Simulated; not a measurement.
# Ge8Zr3, a composed functional: a self-consistent calculation at fixed positions

Program: an electronic-structure code (development build), plane waves with its own PAW datasets. The cell is a crystal's, with a point defect. It was generated, and needn't be a real material.

## Input

Lengths are in Å, energies in eV and positions fractional. Keys for the starting density, mixing and convergence are left out.

```yaml
crystal:
  lattice:
    - [3.823485, -0.004218, 0.013271]
    - [1.920077, -7.552263, 0.032089]
    - [-0.026341, 0.025568, -7.604616]
  atoms:
    - { symbol: Ge, position: [0.743715, 0.507811, 0.374878] }
    - { symbol: Ge, position: [0.738765, 0.511509, 0.889933] }
    - { symbol: Ge, position: [0.256094, 0.519155, 0.114931] }
    - { symbol: Ge, position: [0.261096, 0.505346, 0.634568] }
    - { symbol: Zr, position: [0.123239, 0.77678, 0.882629] }
    - { symbol: Zr, position: [0.893702, 0.196336, 0.117707] }
    - { symbol: Zr, position: [0.873116, 0.20359, 0.608654] }
    - { symbol: Ge, position: [0.432446, 0.117061, 0.378205] }
    - { symbol: Ge, position: [0.456118, 0.113557, 0.872054] }
    - { symbol: Ge, position: [0.562638, 0.882706, 0.125277] }
    - { symbol: Ge, position: [0.585663, 0.88677, 0.622648] }
kpoints:
  mp_grid: { grid: [5, 3, 3], shift: [0.5, 0.0, 0.5] }
magnetization:
  spin_polarized: false
scf:
  occupations: { method: fermi_dirac }
  lower_state_search: "off"
hamiltonian:
  pseudopotentials: { kind: paw }
  xc: { exchange: b88, correlation: pbe }
basis:
  ecutwfc: 420
```

## Result

- Free energy: -47038.6108 eV per cell, -4276.2373 eV per atom (its zero depends on the PAW datasets)
- Energy extrapolated to zero smearing: -47038.5260 eV per cell
- Valence electrons: 148
- k-points at the start of the run: 23
- Spin: not polarised

Electrons near each atom are the smooth valence density's integral over a sphere (radii in Å: Ge 1.40, Zr 1.40). The spheres may overlap, only waves up to 11 Å⁻¹ are summed, and the values aren't ionic charges.

| Atom | Electrons |
|---|---|
| Ge 1 | 12.78 |
| Ge 2 | 13.14 |
| Ge 3 | 13.01 |
| Ge 4 | 12.91 |
| Zr 5 | 10.19 |
| Zr 6 | 10.06 |
| Zr 7 | 10.12 |
| Ge 8 | 13.17 |
| Ge 9 | 13.18 |
| Ge 10 | 12.96 |
| Ge 11 | 12.93 |

Long-wave Fourier components of the smooth valence density, as its integral over the cell times exp(-iG·r), in electrons:

| h k l | d, Å | Re | Im |
|---|---|---|---|
| 0 0 1 | 7.604 | 8.87 | 7.07 |
| 0 1 0 | 7.550 | -4.64 | -6.04 |
| 0 1 -1 | 5.376 | 4.81 | 7.99 |
| 0 1 1 | 5.340 | -6.41 | 9.54 |
| 0 0 2 | 3.802 | 5.40 | -7.22 |
| 0 2 0 | 3.775 | 28.9 | -12.3 |
| 1 1 0 | 3.708 | -19.3 | -0.73 |
| 1 0 0 | 3.704 | -25.5 | 6.86 |
| 0 1 -2 | 3.405 | -9.49 | 2.12 |
| 0 2 -1 | 3.390 | -0.59 | 3.05 |
| 0 1 2 | 3.387 | 7.50 | -3.86 |
| 0 2 1 | 3.372 | -5.36 | -3.39 |
| 1 1 -1 | 3.344 | 12.0 | -0.78 |
| 1 0 -1 | 3.337 | 0.50 | -6.28 |

This state isn't known to be the ground state.
